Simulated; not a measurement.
# SmRh5, PBE: a self-consistent calculation at fixed positions

Program: an electronic-structure code (development build), plane waves with its own PAW datasets. The cell is a known structure type with other elements put in, then strained and with its atoms displaced. It was generated, and needn't be a real material.

## Input

Lengths are in Å, energies in eV and positions fractional. Keys for the starting density, mixing and convergence are left out.

```yaml
crystal:
  lattice:
    - [5.203339, 0.090432, -0.035919]
    - [-2.523354, 4.524432, -0.006906]
    - [-0.029928, -0.023923, 4.488449]
  atoms:
    - { symbol: Sm, position: [0.992161, 0.977157, 0.035613] }
    - { symbol: Rh, position: [0.578925, 0.076238, 0.465097] }
    - { symbol: Rh, position: [0.486709, 0.513167, 0.515581] }
    - { symbol: Rh, position: [0.979048, 0.489816, 0.462486] }
    - { symbol: Rh, position: [0.391259, 0.718932, 0.033098] }
    - { symbol: Rh, position: [0.687853, 0.327853, 0.012182] }
kpoints:
  mp_grid: { grid: [4, 4, 4], shift: [0.5, 0.5, 0.0] }
magnetization:
  spin_polarized: false
scf:
  occupations: { method: fermi_dirac }
  lower_state_search: "off"
hamiltonian:
  pseudopotentials: { kind: paw }
  xc: pbe
basis:
  ecutwfc: 420
```

## Result

- Free energy: -40254.1487 eV per cell, -6709.0248 eV per atom (its zero depends on the PAW datasets)
- Energy extrapolated to zero smearing: -40253.6884 eV per cell
- Valence electrons: 101
- k-points at the start of the run: 32
- Spin: not polarised

Electrons near each atom are the smooth valence density's integral over a sphere (radii in Å: Sm 1.40, Rh 1.40). The spheres may overlap, only waves up to 11 Å⁻¹ are summed, and the values aren't ionic charges.

| Atom | Electrons |
|---|---|
| Sm 1 | 13.72 |
| Rh 2 | 16.76 |
| Rh 3 | 16.32 |
| Rh 4 | 16.63 |
| Rh 5 | 16.30 |
| Rh 6 | 16.49 |

Long-wave Fourier components of the smooth valence density, as its integral over the cell times exp(-iG·r), in electrons:

| h k l | d, Å | Re | Im |
|---|---|---|---|
| 1 0 0 | 4.588 | -16.3 | 11.9 |
| 0 1 0 | 4.567 | -12.7 | -3.01 |
| 0 0 1 | 4.488 | -1.72 | -11.3 |
| 1 -1 0 | 4.454 | -17.2 | 2.00 |
| 1 0 -1 | 3.236 | 5.07 | -0.39 |
| 0 1 -1 | 3.218 | 13.4 | 8.89 |
| 0 1 1 | 3.185 | 14.2 | 5.22 |
| 1 0 1 | 3.181 | 7.05 | -3.27 |
| 1 -1 -1 | 3.171 | 6.42 | -6.77 |
| 1 -1 1 | 3.151 | 8.09 | 4.69 |
| 1 1 0 | 2.668 | 19.0 | 0.47 |
| 2 -1 0 | 2.600 | 14.6 | -15.5 |
| 1 -2 0 | 2.589 | 17.0 | -7.39 |
| 1 1 -1 | 2.310 | 24.2 | -10.1 |

This state isn't known to be the ground state.
